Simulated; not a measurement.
# Br6K2MnO, PBE: a self-consistent calculation at fixed positions

Program: an electronic-structure code (development build), plane waves with its own PAW datasets. The cell is a crystal's, with a point defect. It was generated, and needn't be a real material.

## Input

Lengths are in Å, energies in eV and positions fractional. Keys for the starting density, mixing and convergence are left out.

```yaml
crystal:
  lattice:
    - [0.044096, 5.126754, 5.043682]
    - [5.184683, -0.077924, 5.165703]
    - [5.139844, 5.203936, -0.033086]
  atoms:
    - { symbol: Br, position: [0.770924, 0.232672, 0.195823] }
    - { symbol: Br, position: [0.244971, 0.710593, 0.247054] }
    - { symbol: Br, position: [0.213127, 0.771586, 0.749479] }
    - { symbol: Br, position: [0.779088, 0.276248, 0.750829] }
    - { symbol: Br, position: [0.241991, 0.265054, 0.8041] }
    - { symbol: Br, position: [0.754977, 0.828025, 0.231632] }
    - { symbol: K, position: [0.238673, 0.260216, 0.237305] }
    - { symbol: K, position: [0.766896, 0.794872, 0.768283] }
    - { symbol: Mn, position: [0.039501, 0.982951, 0.007242] }
    - { symbol: O, position: [0.406218, 0.386274, 0.440189] }
kpoints:
  mp_grid: { grid: [3, 3, 3], shift: [0.0, 0.0, 0.5] }
magnetization:
  spin_polarized: false
scf:
  occupations: { method: fermi_dirac }
  lower_state_search: "off"
hamiltonian:
  pseudopotentials: { kind: paw }
  xc: pbe
basis:
  ecutwfc: 420
```

## Result

- Free energy: -24243.8322 eV per cell, -2424.3832 eV per atom (its zero depends on the PAW datasets)
- Energy extrapolated to zero smearing: -24243.6545 eV per cell
- Valence electrons: 81
- k-points at the start of the run: 14
- Spin: not polarised

Electrons near each atom are the smooth valence density's integral over a sphere (radii in Å: Br 1.40, K 1.40, Mn 1.40, O 0.95). The spheres may overlap, only waves up to 11 Å⁻¹ are summed, and the values aren't ionic charges.

| Atom | Electrons |
|---|---|
| Br 1 | 6.12 |
| Br 2 | 6.12 |
| Br 3 | 6.08 |
| Br 4 | 6.04 |
| Br 5 | 6.01 |
| Br 6 | 6.16 |
| K 7 | 7.81 |
| K 8 | 7.80 |
| Mn 9 | 14.75 |
| O 10 | 5.37 |

Long-wave Fourier components of the smooth valence density, as its integral over the cell times exp(-iG·r), in electrons:

| h k l | d, Å | Re | Im |
|---|---|---|---|
| 0 1 0 | 6.046 | 11.9 | -3.26 |
| 0 0 1 | 5.976 | 14.1 | -2.55 |
| 1 1 1 | 5.926 | 14.4 | -6.70 |
| 1 0 0 | 5.858 | 13.3 | -6.22 |
| 1 0 1 | 5.202 | 11.7 | 3.18 |
| 0 1 1 | 5.140 | 11.8 | 3.08 |
| 1 1 0 | 5.119 | 11.3 | 8.80 |
| 0 1 -1 | 3.705 | 20.7 | 1.23 |
| 1 2 1 | 3.659 | 11.4 | 1.70 |
| 1 1 2 | 3.657 | 11.7 | -7.00 |
| 1 -1 0 | 3.656 | 19.3 | -0.20 |
| 1 0 -1 | 3.596 | 20.7 | -1.93 |
| 2 1 1 | 3.595 | 11.2 | 1.86 |
| 1 -1 1 | 3.160 | 9.87 | -4.73 |

This state isn't known to be the ground state.
